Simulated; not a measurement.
# Cl6Ti2Cs2, r2SCAN: a self-consistent calculation at fixed positions

Program: an electronic-structure code (development build), plane waves with its own PAW datasets. The cell is a known structure type with other elements put in, then strained and with its atoms displaced. It was generated, and needn't be a real material.

## Input

Lengths are in Å, energies in eV and positions fractional. Keys for the starting density, mixing and convergence are left out.

```yaml
crystal:
  lattice:
    - [3.643695, 6.332094, -0.054187]
    - [-3.705983, 6.368057, -0.013375]
    - [-0.033888, -0.032389, 6.109884]
  atoms:
    - { symbol: Cl, position: [0.18611, 0.153319, 0.252713] }
    - { symbol: Cl, position: [0.822866, 0.341441, 0.740237] }
    - { symbol: Cl, position: [0.67548, 0.18317, 0.263349] }
    - { symbol: Cl, position: [0.842106, 0.857069, 0.734476] }
    - { symbol: Cl, position: [0.169087, 0.671831, 0.236137] }
    - { symbol: Cl, position: [0.320596, 0.831512, 0.762109] }
    - { symbol: Ti, position: [0.017327, 0.021757, 0.988138] }
    - { symbol: Ti, position: [0.9975, 0.015016, 0.473368] }
    - { symbol: Cs, position: [0.340915, 0.315127, 0.77304] }
    - { symbol: Cs, position: [0.677392, 0.65366, 0.248141] }
kpoints:
  mp_grid: { grid: [3, 3, 3], shift: [0.0, 0.0, 0.0] }
magnetization:
  spin_polarized: false
scf:
  occupations: { method: fermi_dirac }
  lower_state_search: "off"
hamiltonian:
  pseudopotentials: { kind: paw }
  xc: r2scan
basis:
  ecutwfc: 500
```

## Result

- Free energy: -22900.7217 eV per cell, -2290.0722 eV per atom (its zero depends on the PAW datasets)
- Energy extrapolated to zero smearing: -22900.5431 eV per cell
- Valence electrons: 84
- k-points at the start of the run: 14
- Spin: not polarised

Electrons near each atom are the smooth valence density's integral over a sphere (radii in Å: Cl 1.28, Ti 1.40, Cs 1.40). The spheres may overlap, only waves up to 11 Å⁻¹ are summed, and the values aren't ionic charges.

| Atom | Electrons |
|---|---|
| Cl 1 | 6.28 |
| Cl 2 | 6.25 |
| Cl 3 | 6.27 |
| Cl 4 | 6.25 |
| Cl 5 | 6.23 |
| Cl 6 | 6.28 |
| Ti 7 | 10.75 |
| Ti 8 | 10.76 |
| Cs 9 | 6.68 |
| Cs 10 | 6.68 |

Long-wave Fourier components of the smooth valence density, as its integral over the cell times exp(-iG·r), in electrons:

| h k l | d, Å | Re | Im |
|---|---|---|---|
| 0 1 0 | 6.388 | 20.7 | -3.24 |
| 1 1 0 | 6.350 | 22.0 | -3.30 |
| 1 0 0 | 6.334 | 20.1 | -1.01 |
| 0 0 1 | 6.109 | 0.57 | -1.04 |
| 1 0 -1 | 4.430 | -0.71 | -2.81 |
| 1 1 -1 | 4.426 | 0.67 | -0.84 |
| 0 1 1 | 4.425 | -0.30 | 0.44 |
| 0 1 -1 | 4.406 | -1.00 | -0.31 |
| 1 1 1 | 4.379 | -1.31 | -1.90 |
| 1 0 1 | 4.365 | -0.48 | -4.14 |
| 1 2 0 | 3.684 | 15.4 | -2.28 |
| 1 -1 0 | 3.675 | 15.9 | -1.76 |
| 2 1 0 | 3.652 | 15.8 | -1.46 |
| 0 2 0 | 3.194 | 1.03 | -3.36 |

This state isn't known to be the ground state.
